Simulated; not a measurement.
# Cd2O2Cl2H2, r2SCAN: a self-consistent calculation at fixed positions

Program: an electronic-structure code (development build), plane waves with its own PAW datasets. The cell is strained, with displaced atoms. It was generated, and needn't be a real material.

## Input

Lengths are in Å, energies in eV and positions fractional. Keys for the starting density, mixing and convergence are left out.

```yaml
crystal:
  lattice:
    - [3.61679, -0.001293, -0.00381]
    - [-1.809515, 3.161686, -0.005778]
    - [-0.010636, -0.024764, 10.110131]
  atoms:
    - { symbol: Cd, position: [0.316496, 0.655401, 0.012615] }
    - { symbol: Cd, position: [0.674036, 0.329515, 0.503973] }
    - { symbol: O, position: [0.006992, 0.998996, 0.089686] }
    - { symbol: O, position: [0.981384, 0.994688, 0.588081] }
    - { symbol: Cl, position: [0.340983, 0.680069, 0.342369] }
    - { symbol: Cl, position: [0.669706, 0.335485, 0.846967] }
    - { symbol: H, position: [0.999976, 0.002459, 0.181753] }
    - { symbol: H, position: [0.997511, 0.993314, 0.677817] }
kpoints:
  mp_grid: { grid: [6, 6, 2], shift: [0.0, 0.5, 0.0] }
magnetization:
  spin_polarized: false
scf:
  occupations: { method: gaussian, width: 0.2437 }
  lower_state_search: "off"
hamiltonian:
  pseudopotentials: { kind: paw }
  xc: r2scan
basis:
  ecutwfc: 500
```

## Result

- Free energy: -19877.3112 eV per cell, -2484.6639 eV per atom (its zero depends on the PAW datasets)
- Energy extrapolated to zero smearing: -19877.3112 eV per cell
- Valence electrons: 68
- k-points at the start of the run: 36
- Spin: not polarised

Electrons near each atom are the smooth valence density's integral over a sphere (radii in Å: Cd 1.40, O 0.95, Cl 1.28, H 0.66). The spheres may overlap, only waves up to 11 Å⁻¹ are summed, and the values aren't ionic charges.

| Atom | Electrons |
|---|---|
| Cd 1 | 18.68 |
| Cd 2 | 18.66 |
| O 3 | 5.91 |
| O 4 | 5.92 |
| Cl 5 | 6.28 |
| Cl 6 | 6.27 |
| H 7 | 1.15 |
| H 8 | 1.22 |

Long-wave Fourier components of the smooth valence density, as its integral over the cell times exp(-iG·r), in electrons:

| h k l | d, Å | Re | Im |
|---|---|---|---|
| 0 0 1 | 10.110 | 0.06 | -1.18 |
| 0 0 2 | 5.055 | 33.5 | -4.27 |
| 0 0 3 | 3.370 | -0.44 | -1.91 |
| 0 1 0 | 3.161 | -7.58 | -0.30 |
| 1 -1 0 | 3.140 | -8.62 | 0.36 |
| 1 0 0 | 3.138 | -5.49 | 0.12 |
| 0 1 -1 | 3.021 | -7.61 | 19.2 |
| 0 1 1 | 3.013 | 4.93 | 19.5 |
| 1 0 -1 | 3.001 | 7.46 | -21.8 |
| 1 -1 1 | 2.999 | 6.24 | 19.1 |
| 1 -1 -1 | 2.998 | -5.45 | 18.2 |
| 1 0 1 | 2.994 | -5.86 | -21.0 |
| 0 1 -2 | 2.686 | -9.90 | 8.61 |
| 0 1 2 | 2.674 | -7.52 | -10.3 |

This state isn't known to be the ground state.
